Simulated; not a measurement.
# S4GaAlCd, PBEsol: a self-consistent calculation at fixed positions

Program: an electronic-structure code (development build), plane waves with its own PAW datasets. The cell is a known structure type with other elements put in, at an estimated volume, with no exact symmetry. It was generated, and needn't be a real material.

## Input

Lengths are in Å, energies in eV and positions fractional. Keys for the starting density, mixing and convergence are left out.

```yaml
crystal:
  lattice:
    - [3.92524641, -0.00080939, -0.03248322]
    - [-1.96332444, 3.41521338, 0.00204632]
    - [-0.10558112, -0.05327751, 12.6253857]
  atoms:
    - { symbol: S, position: [0.003637, 0.006361, 0.337484] }
    - { symbol: S, position: [0.338157, 0.656852, 0.105388] }
    - { symbol: Ga, position: [0.344376, 0.665291, 0.282303] }
    - { symbol: Al, position: [0.337858, 0.671849, 0.803092] }
    - { symbol: Cd, position: [0.008463, 0.001038, 0.540242] }
    - { symbol: S, position: [0.667318, 0.318568, 0.92179] }
    - { symbol: S, position: [0.335716, 0.678314, 0.60942] }
kpoints:
  mp_grid: { grid: [5, 5, 2], shift: [0.0, 0.0, 0.0] }
magnetization:
  spin_polarized: false
scf:
  occupations: { method: cold, width: 0.0196 }
  lower_state_search: "off"
hamiltonian:
  pseudopotentials: { kind: paw }
  xc: pbesol
basis:
  ecutwfc: 420
```

## Result

- Free energy: -15992.6026 eV per cell, -2284.6575 eV per atom (its zero depends on the PAW datasets)
- Energy extrapolated to zero smearing: -15992.6026 eV per cell
- Valence electrons: 60
- k-points at the start of the run: 26
- Spin: not polarised

Electrons near each atom are the smooth valence density's integral over a sphere (radii in Å: S 1.32, Ga 1.40, Al 1.40, Cd 1.40). The spheres may overlap, only waves up to 11 Å⁻¹ are summed, and the values aren't ionic charges.

| Atom | Electrons |
|---|---|
| S 1 | 5.37 |
| S 2 | 5.07 |
| Ga 3 | 12.18 |
| Al 4 | 1.68 |
| Cd 5 | 18.91 |
| S 6 | 4.97 |
| S 7 | 5.47 |

Long-wave Fourier components of the smooth valence density, as its integral over the cell times exp(-iG·r), in electrons:

| h k l | d, Å | Re | Im |
|---|---|---|---|
| 0 0 1 | 12.624 | -18.2 | -7.08 |
| 0 0 2 | 6.312 | 6.22 | -4.24 |
| 0 0 3 | 4.208 | -2.31 | 22.4 |
| 0 1 0 | 3.415 | 8.11 | 11.3 |
| 1 -1 0 | 3.404 | 8.34 | 11.6 |
| 1 0 0 | 3.402 | 7.13 | -12.0 |
| 0 1 -1 | 3.303 | -24.4 | -8.86 |
| 1 0 -1 | 3.300 | -7.46 | -0.63 |
| 1 -1 -1 | 3.295 | -25.1 | -6.46 |
| 0 1 1 | 3.289 | -7.28 | 1.13 |
| 1 -1 1 | 3.278 | -6.44 | 0.65 |
| 1 0 1 | 3.270 | -23.8 | 9.58 |
| 0 0 4 | 3.156 | 5.60 | -21.0 |
| 1 0 -2 | 3.018 | 17.6 | 11.5 |

This state isn't known to be the ground state.
